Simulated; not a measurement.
# Hg2Se3SSn, r2SCAN0: a self-consistent calculation at fixed positions

Program: an electronic-structure code (development build), plane waves with its own PAW datasets. The cell is a crystal's, with a point defect. It was generated, and needn't be a real material.

## Input

Lengths are in Å, energies in eV and positions fractional. Keys for the starting density, mixing and convergence are left out.

```yaml
crystal:
  lattice:
    - [-0.006407, 5.743355, -0.005593]
    - [5.792249, -0.006407, 0.026746]
    - [2.866168, 2.874069, -5.728075]
  atoms:
    - { symbol: Hg, position: [0.537357, 0.505956, 0.969585] }
    - { symbol: Hg, position: [0.253087, 0.745556, 0.50718] }
    - { symbol: Se, position: [0.872074, 0.30603, 0.774982] }
    - { symbol: Se, position: [0.69328, 0.6581, 0.204451] }
    - { symbol: S, position: [0.307207, 0.900148, 0.770863] }
    - { symbol: Se, position: [0.075874, 0.145231, 0.221004] }
    - { symbol: Sn, position: [0.780557, 0.274071, 0.471387] }
kpoints:
  mp_grid: { grid: [2, 2, 2], shift: [0, 0, 0] }
magnetization:
  spin_polarized: false
scf:
  occupations: { method: fermi_dirac }
hamiltonian:
  pseudopotentials: { kind: paw }
  xc: r2scan0
basis:
  ecutwfc: 500
```

## Result

The hybrid ran on the mesh above. Its free energy and density were then corrected to a 4×4×3 mesh, by adding the change that an r2SCAN run showed between the two meshes.

- Free energy: -51027.6457 eV per cell, -7289.6637 eV per atom (its zero depends on the PAW datasets)
- Valence electrons: 108
- k-points at the start of the run: 8
- Spin: not polarised

Electrons near each atom are the smooth valence density's integral over a sphere (radii in Å: Hg 1.40, Se 1.40, S 1.32, Sn 1.40). The spheres may overlap, only waves up to 11 Å⁻¹ are summed, and the values aren't ionic charges.

| Atom | Electrons |
|---|---|
| Hg 1 | 18.61 |
| Hg 2 | 18.51 |
| Se 3 | 15.10 |
| Se 4 | 15.06 |
| S 5 | 5.17 |
| Se 6 | 15.17 |
| Sn 7 | 12.41 |

Long-wave Fourier components of the smooth valence density, as its integral over the cell times exp(-iG·r), in electrons:

| h k l | d, Å | Re | Im |
|---|---|---|---|
| 0 0 1 | 5.739 | -2.26 | -6.82 |
| 0 1 0 | 5.190 | -19.0 | -3.30 |
| 0 1 1 | 5.152 | -7.51 | -10.6 |
| 1 0 1 | 5.140 | -12.9 | 10.2 |
| 1 0 0 | 5.132 | 1.00 | 10.3 |
| 1 -1 0 | 4.083 | -1.00 | 3.77 |
| 1 1 1 | 4.074 | -17.7 | 5.03 |
| 1 -1 1 | 3.339 | 38.3 | -33.8 |
| 1 1 0 | 3.330 | 35.9 | -40.6 |
| 1 -1 -1 | 3.314 | 38.1 | 27.8 |
| 1 1 2 | 3.314 | 28.7 | 36.6 |
| 0 1 -1 | 3.206 | -18.9 | -0.05 |
| 1 0 2 | 3.187 | -26.2 | -15.1 |
| 1 0 -1 | 3.181 | -13.2 | 13.0 |

This state isn't known to be the ground state.
